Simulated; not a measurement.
# F2Ba2B2Te, r2SCAN: a self-consistent calculation at fixed positions

Program: an electronic-structure code (development build), plane waves with its own PAW datasets. The cell is a known structure type with other elements put in, then strained and with its atoms displaced. It was generated, and needn't be a real material.

## Input

Lengths are in Å, energies in eV and positions fractional. Keys for the starting density, mixing and convergence are left out.

```yaml
crystal:
  lattice:
    - [0.123285, 4.332617, 0.114683]
    - [4.340136, 0.123285, 0.059315]
    - [2.131086, 2.033397, -6.925476]
  atoms:
    - { symbol: F, position: [0.773914, 0.254981, 0.49589] }
    - { symbol: F, position: [0.255995, 0.756674, 0.508754] }
    - { symbol: Ba, position: [0.353512, 0.362871, 0.284653] }
    - { symbol: Ba, position: [0.571759, 0.665263, 0.745241] }
    - { symbol: B, position: [0.480027, 0.025764, 0.98448] }
    - { symbol: B, position: [0.973523, 0.512167, 0.998168] }
    - { symbol: Te, position: [0.019152, 0.96438, 0.000652] }
kpoints:
  mp_grid: { grid: [4, 4, 3], shift: [0.0, 0.0, 0.0] }
magnetization:
  spin_polarized: false
scf:
  occupations: { method: fermi_dirac }
  lower_state_search: "off"
hamiltonian:
  pseudopotentials: { kind: paw }
  xc: r2scan
basis:
  ecutwfc: 500
```

## Result

- Free energy: -20856.5044 eV per cell, -2979.5006 eV per atom (its zero depends on the PAW datasets)
- Energy extrapolated to zero smearing: -20856.4578 eV per cell
- Valence electrons: 56
- k-points at the start of the run: 26
- Spin: not polarised

Electrons near each atom are the smooth valence density's integral over a sphere (radii in Å: F 0.96, Ba 1.40, B 1.15, Te 1.40). The spheres may overlap, only waves up to 11 Å⁻¹ are summed, and the values aren't ionic charges.

| Atom | Electrons |
|---|---|
| F 1 | 6.72 |
| F 2 | 6.73 |
| Ba 3 | 7.43 |
| Ba 4 | 7.52 |
| B 5 | 2.89 |
| B 6 | 2.89 |
| Te 7 | 14.62 |

Long-wave Fourier components of the smooth valence density, as its integral over the cell times exp(-iG·r), in electrons:

| h k l | d, Å | Re | Im |
|---|---|---|---|
| 0 0 1 | 7.003 | 3.99 | 0.65 |
| 1 0 0 | 4.194 | 4.01 | -3.36 |
| 0 1 0 | 4.170 | 5.05 | 3.00 |
| 0 1 1 | 4.110 | 2.89 | 4.02 |
| 1 0 1 | 4.070 | 5.58 | -2.37 |
| 0 0 2 | 3.502 | 17.5 | 1.55 |
| 1 0 -1 | 3.259 | 14.2 | 0.97 |
| 0 1 -1 | 3.218 | 16.9 | 2.00 |
| 1 1 1 | 3.150 | 2.70 | 2.76 |
| 0 1 2 | 3.136 | 15.9 | 0.59 |
| 1 0 2 | 3.091 | 15.9 | -1.09 |
| 1 -1 0 | 2.979 | 1.11 | -1.26 |
| 1 1 0 | 2.936 | 16.9 | -0.61 |
| 1 1 2 | 2.813 | 15.8 | -1.18 |

This state isn't known to be the ground state.
